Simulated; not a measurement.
# Eu2Cl2O4H4, PBE: a self-consistent calculation at fixed positions

Program: an electronic-structure code (development build), plane waves with its own PAW datasets. The cell is disordered. It was generated, and needn't be a real material.

## Input

Lengths are in Å, energies in eV and positions fractional. Keys for the starting density, mixing and convergence are left out.

```yaml
crystal:
  lattice:
    - [5.791045, -0.551775, -0.210303]
    - [0.201696, 4.765136, 0.615326]
    - [0.00485, -0.707292, 5.248591]
  atoms:
    - { symbol: Eu, position: [0.46093, 0.233498, 0.705982] }
    - { symbol: Eu, position: [0.061338, 0.638805, 0.025851] }
    - { symbol: Cl, position: [0.078643, 0.130638, 0.340152] }
    - { symbol: Cl, position: [0.899421, 0.475759, 0.5239] }
    - { symbol: O, position: [0.459585, 0.877015, 0.233177] }
    - { symbol: O, position: [0.697625, 0.777902, 0.643556] }
    - { symbol: O, position: [0.645894, 0.586175, 0.272653] }
    - { symbol: O, position: [0.766405, 0.057685, 0.11263] }
    - { symbol: H, position: [0.86902, 0.830762, 0.404657] }
    - { symbol: H, position: [0.376477, 0.564365, 0.349432] }
    - { symbol: H, position: [0.420829, 0.730458, 0.596597] }
    - { symbol: H, position: [0.430751, 0.428109, 0.13679] }
kpoints:
  mp_grid: { grid: [3, 4, 4], shift: [0.5, 0.5, 0.5] }
magnetization:
  spin_polarized: false
scf:
  occupations: { method: fermi_dirac }
  lower_state_search: "off"
hamiltonian:
  pseudopotentials: { kind: paw }
  xc: pbe
basis:
  ecutwfc: 420
```

## Result

- Free energy: -21999.4048 eV per cell, -1833.2837 eV per atom (its zero depends on the PAW datasets)
- Energy extrapolated to zero smearing: -21998.5558 eV per cell
- Valence electrons: 76
- k-points at the start of the run: 24
- Spin: not polarised

Electrons near each atom are the smooth valence density's integral over a sphere (radii in Å: Eu 1.40, Cl 1.28, O 0.95, H 0.66). The spheres may overlap, only waves up to 11 Å⁻¹ are summed, and the values aren't ionic charges.

| Atom | Electrons |
|---|---|
| Eu 1 | 14.63 |
| Eu 2 | 14.69 |
| Cl 3 | 6.33 |
| Cl 4 | 6.44 |
| O 5 | 5.33 |
| O 6 | 5.47 |
| O 7 | 5.44 |
| O 8 | 5.38 |
| H 9 | 0.48 |
| H 10 | 0.54 |
| H 11 | 0.54 |
| H 12 | 0.57 |

Long-wave Fourier components of the smooth valence density, as its integral over the cell times exp(-iG·r), in electrons:

| h k l | d, Å | Re | Im |
|---|---|---|---|
| 1 0 0 | 5.810 | -2.56 | 5.03 |
| 0 0 1 | 5.295 | 0.62 | -4.42 |
| 0 1 0 | 4.801 | -4.60 | 3.68 |
| 1 0 -1 | 3.958 | 7.61 | 4.33 |
| 1 0 1 | 3.870 | 10.9 | -13.7 |
| 1 -1 0 | 3.809 | -3.53 | -8.12 |
| 1 1 0 | 3.602 | -12.4 | 9.62 |
| 0 1 -1 | 3.569 | -11.2 | 9.72 |
| 0 1 1 | 3.545 | 8.89 | 6.17 |
| 1 -1 -1 | 3.106 | -23.3 | -1.02 |
| 1 -1 1 | 3.078 | -0.50 | 2.77 |
| 1 1 -1 | 3.005 | 17.1 | 21.9 |
| 1 1 1 | 2.952 | -9.73 | 7.32 |
| 2 0 0 | 2.905 | 13.2 | -3.30 |

This state isn't known to be the ground state.
